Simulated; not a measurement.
# Mo2Br6Cl, r2SCANh: a self-consistent calculation at fixed positions

Program: an electronic-structure code (development build), plane waves with its own PAW datasets. The cell is a crystal's, with a point defect. It was generated, and needn't be a real material.

## Input

Lengths are in Å, energies in eV and positions fractional. Keys for the starting density, mixing and convergence are left out.

```yaml
crystal:
  lattice:
    - [3.253154, 5.206871, -0.000693]
    - [3.252786, -5.206641, -0.001332]
    - [4.413749, -0.000237, -6.398229]
  atoms:
    - { symbol: Mo, position: [0.169626, 0.840329, 0.001953] }
    - { symbol: Mo, position: [0.872042, 0.189301, 0.988583] }
    - { symbol: Br, position: [0.640213, 0.297843, 0.797147] }
    - { symbol: Br, position: [0.729945, 0.31747, 0.191362] }
    - { symbol: Br, position: [0.331189, 0.693153, 0.194734] }
    - { symbol: Br, position: [0.382061, 0.731309, 0.751296] }
    - { symbol: Br, position: [0.028968, 0.008769, 0.740187] }
    - { symbol: Br, position: [0.912707, 0.951994, 0.338356] }
    - { symbol: Cl, position: [0.479352, 0.495425, 0.541825] }
kpoints:
  mp_grid: { grid: [2, 2, 2], shift: [0, 0, 0] }
magnetization:
  spin_polarized: false
scf:
  occupations: { method: fermi_dirac }
hamiltonian:
  pseudopotentials: { kind: paw }
  xc: r2scanh
basis:
  ecutwfc: 500
```

## Result

The hybrid ran on the mesh above. Its free energy and density were then corrected to a 4×4×3 mesh, by adding the change that an r2SCAN run showed between the two meshes.

- Free energy: -27770.5262 eV per cell, -3085.6140 eV per atom (its zero depends on the PAW datasets)
- Valence electrons: 77
- k-points at the start of the run: 8
- Spin: not polarised

Electrons near each atom are the smooth valence density's integral over a sphere (radii in Å: Mo 1.40, Br 1.40, Cl 1.28). The spheres may overlap, only waves up to 11 Å⁻¹ are summed, and the values aren't ionic charges.

| Atom | Electrons |
|---|---|
| Mo 1 | 12.81 |
| Mo 2 | 12.81 |
| Br 3 | 6.28 |
| Br 4 | 6.61 |
| Br 5 | 6.37 |
| Br 6 | 6.24 |
| Br 7 | 6.17 |
| Br 8 | 6.09 |
| Cl 9 | 6.28 |

Long-wave Fourier components of the smooth valence density, as its integral over the cell times exp(-iG·r), in electrons:

| h k l | d, Å | Re | Im |
|---|---|---|---|
| 0 0 1 | 6.397 | 20.5 | 3.61 |
| 1 0 1 | 5.317 | 16.7 | -4.61 |
| 0 1 1 | 5.317 | 13.0 | -1.64 |
| 1 -1 0 | 5.207 | -7.93 | 2.64 |
| 1 0 0 | 4.762 | 6.53 | 0.32 |
| 0 1 0 | 4.761 | 8.19 | 0.43 |
| 1 -1 -1 | 4.038 | -20.0 | -4.24 |
| 1 -1 1 | 4.038 | -17.0 | 1.54 |
| 0 1 2 | 3.639 | 4.80 | 4.48 |
| 1 0 2 | 3.639 | 3.89 | 3.17 |
| 1 1 1 | 3.200 | 16.2 | -3.42 |
| 0 0 2 | 3.198 | 4.51 | -0.72 |
| 1 0 -1 | 3.136 | 8.45 | 1.52 |
| 0 1 -1 | 3.135 | 6.67 | -2.64 |

This state isn't known to be the ground state.
